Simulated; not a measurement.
# BaTiO3, r2SCAN: a self-consistent calculation at fixed positions

Program: an electronic-structure code (development build), plane waves with its own PAW datasets. The cell matches entry 1507756 of the Crystallography Open Database, at 0.981 times its volume per atom.

## Input

Lengths are in Å, energies in eV and positions fractional. Keys for the starting density, mixing and convergence are left out.

```yaml
crystal:
  lattice:
    - [3.97380728, 0.0, 0.0]
    - [0.0, 3.97380728, 0.0]
    - [0.0, 0.0, 3.99079573]
  atoms:
    - { symbol: Ba, position: [0.0, 0.0, 0.0] }
    - { symbol: Ti, position: [0.5, 0.5, 0.482] }
    - { symbol: O, position: [0.5, 0.5, 0.016] }
    - { symbol: O, position: [0.5, 0.0, 0.515] }
    - { symbol: O, position: [0.0, 0.5, 0.515] }
kpoints:
  mp_grid: { grid: [5, 5, 5], shift: [0.5, 0.5, 0.5] }
magnetization:
  spin_polarized: false
scf:
  occupations: { method: gaussian, width: 0.0775 }
  lower_state_search: "off"
hamiltonian:
  pseudopotentials: { kind: paw }
  xc: r2scan
basis:
  ecutwfc: 500
```

## Result

- Free energy: -10183.7976 eV per cell, -2036.7595 eV per atom (its zero depends on the PAW datasets)
- Energy extrapolated to zero smearing: -10183.7976 eV per cell
- Valence electrons: 40
- k-points at the start of the run: 18
- Spin: not polarised

Electrons near each atom are the smooth valence density's integral over a sphere (radii in Å: Ba 1.40, Ti 1.40, O 0.95). The spheres may overlap, only waves up to 11 Å⁻¹ are summed, and the values aren't ionic charges.

| Atom | Electrons |
|---|---|
| Ba 1 | 7.45 |
| Ti 2 | 11.81 |
| O 3 | 5.76 |
| O 4 | 5.76 |
| O 5 | 5.76 |

Long-wave Fourier components of the smooth valence density, as its integral over the cell times exp(-iG·r), in electrons:

| h k l | d, Å | Re | Im |
|---|---|---|---|
| 0 0 1 | 3.991 | -8.46 | -0.53 |
| 0 1 0 | 3.974 | -8.51 | 0.00 |
| 1 0 0 | 3.974 | -8.51 | 0.00 |
| 0 1 1 | 2.816 | 5.42 | 1.23 |
| 0 1 -1 | 2.816 | 5.42 | -1.23 |
| 1 0 1 | 2.816 | 5.42 | 1.23 |
| 1 0 -1 | 2.816 | 5.42 | -1.23 |
| 1 1 0 | 2.810 | 5.41 | 0.00 |
| 1 -1 0 | 2.810 | 5.41 | 0.00 |
| 1 1 1 | 2.297 | 7.04 | -1.71 |
| 1 1 -1 | 2.297 | 7.04 | 1.71 |
| 1 -1 1 | 2.297 | 7.04 | -1.71 |
| 1 -1 -1 | 2.297 | 7.04 | 1.71 |
| 0 0 2 | 1.995 | 14.5 | -0.72 |

This state isn't known to be the ground state.
